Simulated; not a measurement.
# PbSr3O, PBE: a self-consistent calculation at fixed positions

Program: an electronic-structure code (development build), plane waves with its own PAW datasets. The cell is a known structure type with other elements put in, at an estimated volume. It was generated, and needn't be a real material.

## Input

Lengths are in Å, energies in eV and positions fractional. Keys for the starting density, mixing and convergence are left out.

```yaml
crystal:
  lattice:
    - [5.031583, 0.0, 0.0]
    - [0.0, 5.031583, 0.0]
    - [0.0, 0.0, 5.031583]
  atoms:
    - { symbol: Pb, position: [0.5, 0.5, 0.5] }
    - { symbol: Sr, position: [0.5, 0.0, 0.0] }
    - { symbol: Sr, position: [0.0, 0.5, 0.0] }
    - { symbol: Sr, position: [0.0, 0.0, 0.5] }
    - { symbol: O, position: [0.0, 0.0, 0.0] }
kpoints:
  mp_grid: { grid: [4, 4, 4], shift: [0.5, 0.5, 0.5] }
magnetization:
  spin_polarized: false
scf:
  occupations: { method: fermi_dirac }
  lower_state_search: "off"
hamiltonian:
  pseudopotentials: { kind: paw }
  xc: pbe
basis:
  ecutwfc: 420
```

## Result

- Free energy: -23111.1496 eV per cell, -4622.2299 eV per atom (its zero depends on the PAW datasets)
- Energy extrapolated to zero smearing: -23111.1492 eV per cell
- Valence electrons: 50
- k-points at the start of the run: 4
- Spin: not polarised

Electrons near each atom are the smooth valence density's integral over a sphere (radii in Å: Pb 1.40, Sr 1.40, O 0.95). The spheres may overlap, only waves up to 11 Å⁻¹ are summed, and the values aren't ionic charges.

| Atom | Electrons |
|---|---|
| Pb 1 | 12.19 |
| Sr 2 | 8.13 |
| Sr 3 | 8.13 |
| Sr 4 | 8.13 |
| O 5 | 5.66 |

Long-wave Fourier components of the smooth valence density, as its integral over the cell times exp(-iG·r), in electrons:

| h k l | d, Å | Re | Im |
|---|---|---|---|
| 0 0 1 | 5.032 | 1.57 | 0.00 |
| 0 1 0 | 5.032 | 1.57 | 0.00 |
| 1 0 0 | 5.032 | 1.57 | 0.00 |
| 0 1 1 | 3.558 | 8.32 | 0.00 |
| 0 1 -1 | 3.558 | 8.32 | 0.00 |
| 1 0 1 | 3.558 | 8.32 | 0.00 |
| 1 0 -1 | 3.558 | 8.32 | 0.00 |
| 1 1 0 | 3.558 | 8.32 | 0.00 |
| 1 -1 0 | 3.558 | 8.32 | 0.00 |
| 1 1 1 | 2.905 | -16.0 | 0.00 |
| 1 1 -1 | 2.905 | -16.0 | 0.00 |
| 1 -1 1 | 2.905 | -16.0 | 0.00 |
| 1 -1 -1 | 2.905 | -16.0 | 0.00 |
| 0 0 2 | 2.516 | 21.0 | 0.00 |

This state isn't known to be the ground state.
